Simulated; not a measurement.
# Ge9La3Pd6Sr2P2H2Ga2, r2SCAN: a self-consistent calculation at fixed positions

Program: an electronic-structure code (development build), plane waves with its own PAW datasets. The cell is a stack of two films. It was generated, and needn't be a real material.

## Input

Lengths are in Å, energies in eV and positions fractional. Keys for the starting density, mixing and convergence are left out.

```yaml
crystal:
  lattice:
    - [5.219347, -0.014244, 0.038032]
    - [0.011721, -4.298258, 0.010245]
    - [0.161453, -0.052851, 22.222105]
  atoms:
    - { symbol: Ge, position: [0.766459, 0.810759, 0.037842] }
    - { symbol: Ge, position: [0.268376, 0.79801, 0.256817] }
    - { symbol: Ge, position: [0.769843, 0.80583, 0.475683] }
    - { symbol: Ge, position: [0.52173, 0.807183, 0.14638] }
    - { symbol: Ge, position: [0.024076, 0.807871, 0.365273] }
    - { symbol: Ge, position: [0.5212, 0.816117, 0.587207] }
    - { symbol: Ge, position: [0.01319, 0.819228, 0.146057] }
    - { symbol: Ge, position: [0.525766, 0.800303, 0.364208] }
    - { symbol: Ge, position: [0.017731, 0.804599, 0.584986] }
    - { symbol: La, position: [0.281422, 0.306543, 0.035985] }
    - { symbol: La, position: [0.772929, 0.299447, 0.25602] }
    - { symbol: La, position: [0.275402, 0.294838, 0.476715] }
    - { symbol: Pd, position: [0.256216, 0.308108, 0.184148] }
    - { symbol: Pd, position: [0.771243, 0.303396, 0.400349] }
    - { symbol: Pd, position: [0.261874, 0.313663, 0.619729] }
    - { symbol: Pd, position: [0.764526, 0.302929, 0.110571] }
    - { symbol: Pd, position: [0.261529, 0.31289, 0.330023] }
    - { symbol: Pd, position: [0.764, 0.312358, 0.551791] }
    - { symbol: Sr, position: [0.31704, 0.773413, 0.741235] }
    - { symbol: Sr, position: [0.326879, 0.288308, 0.905269] }
    - { symbol: P, position: [0.780142, 0.285631, 0.797467] }
    - { symbol: P, position: [0.772066, 0.780609, 0.961726] }
    - { symbol: H, position: [0.252816, 0.268651, 0.689498] }
    - { symbol: H, position: [0.257289, 0.787806, 0.854231] }
    - { symbol: Ga, position: [0.918623, 0.288632, 0.689149] }
    - { symbol: Ga, position: [0.925671, 0.78768, 0.853407] }
kpoints:
  mp_grid: { grid: [4, 4, 1], shift: [0.0, 0.0, 0.0] }
magnetization:
  spin_polarized: false
scf:
  occupations: { method: fermi_dirac, width: 0.0377 }
  lower_state_search: "off"
hamiltonian:
  pseudopotentials: { kind: paw }
  xc: r2scan
basis:
  ecutwfc: 500
```

## Result

- Free energy: -115681.5048 eV per cell, -4449.2886 eV per atom (its zero depends on the PAW datasets)
- Energy extrapolated to zero smearing: -115681.4876 eV per cell
- Valence electrons: 325
- k-points at the start of the run: 10
- Spin: not polarised

Electrons near each atom are the smooth valence density's integral over a sphere (radii in Å: Ge 1.40, La 1.40, Pd 1.40, Sr 1.40, P 1.39, H 0.66, Ga 1.40). The spheres may overlap, only waves up to 11 Å⁻¹ are summed, and the values aren't ionic charges.

| Atom | Electrons |
|---|---|
| Ge 1 | 13.92 |
| Ge 2 | 13.03 |
| Ge 3 | 12.96 |
| Ge 4 | 13.11 |
| Ge 5 | 13.17 |
| Ge 6 | 13.08 |
| Ge 7 | 13.12 |
| Ge 8 | 13.12 |
| Ge 9 | 13.09 |
| La 10 | 8.22 |
| La 11 | 8.16 |
| La 12 | 8.15 |
| Pd 13 | 17.51 |
| Pd 14 | 17.52 |
| Pd 15 | 17.71 |
| Pd 16 | 17.53 |
| Pd 17 | 17.54 |
| Pd 18 | 17.51 |
| Sr 19 | 8.03 |
| Sr 20 | 8.07 |
| P 21 | 4.37 |
| P 22 | 5.80 |
| H 23 | 0.79 |
| H 24 | 0.68 |
| Ga 25 | 12.14 |
| Ga 26 | 12.10 |

Long-wave Fourier components of the smooth valence density, as its integral over the cell times exp(-iG·r), in electrons:

| h k l | d, Å | Re | Im |
|---|---|---|---|
| 0 0 1 | 22.220 | -41.8 | -53.5 |
| 0 0 2 | 11.110 | 5.82 | -35.5 |
| 0 0 3 | 7.407 | -3.26 | 2.06 |
| 0 0 4 | 5.555 | -61.7 | -21.9 |
| 1 0 0 | 5.219 | 16.5 | 8.67 |
| 1 0 1 | 5.097 | -8.12 | 10.2 |
| 1 0 -1 | 5.064 | 6.33 | -14.1 |
| 1 0 2 | 4.750 | -5.14 | 51.1 |
| 1 0 -2 | 4.697 | -3.30 | 48.4 |
| 0 0 5 | 4.444 | 20.1 | 31.1 |
| 0 1 0 | 4.298 | -1.44 | -2.67 |
| 1 0 3 | 4.296 | 38.4 | -26.5 |
| 1 0 -3 | 4.237 | -45.1 | -17.2 |
| 0 1 1 | 4.224 | 6.83 | 9.87 |

This state isn't known to be the ground state.
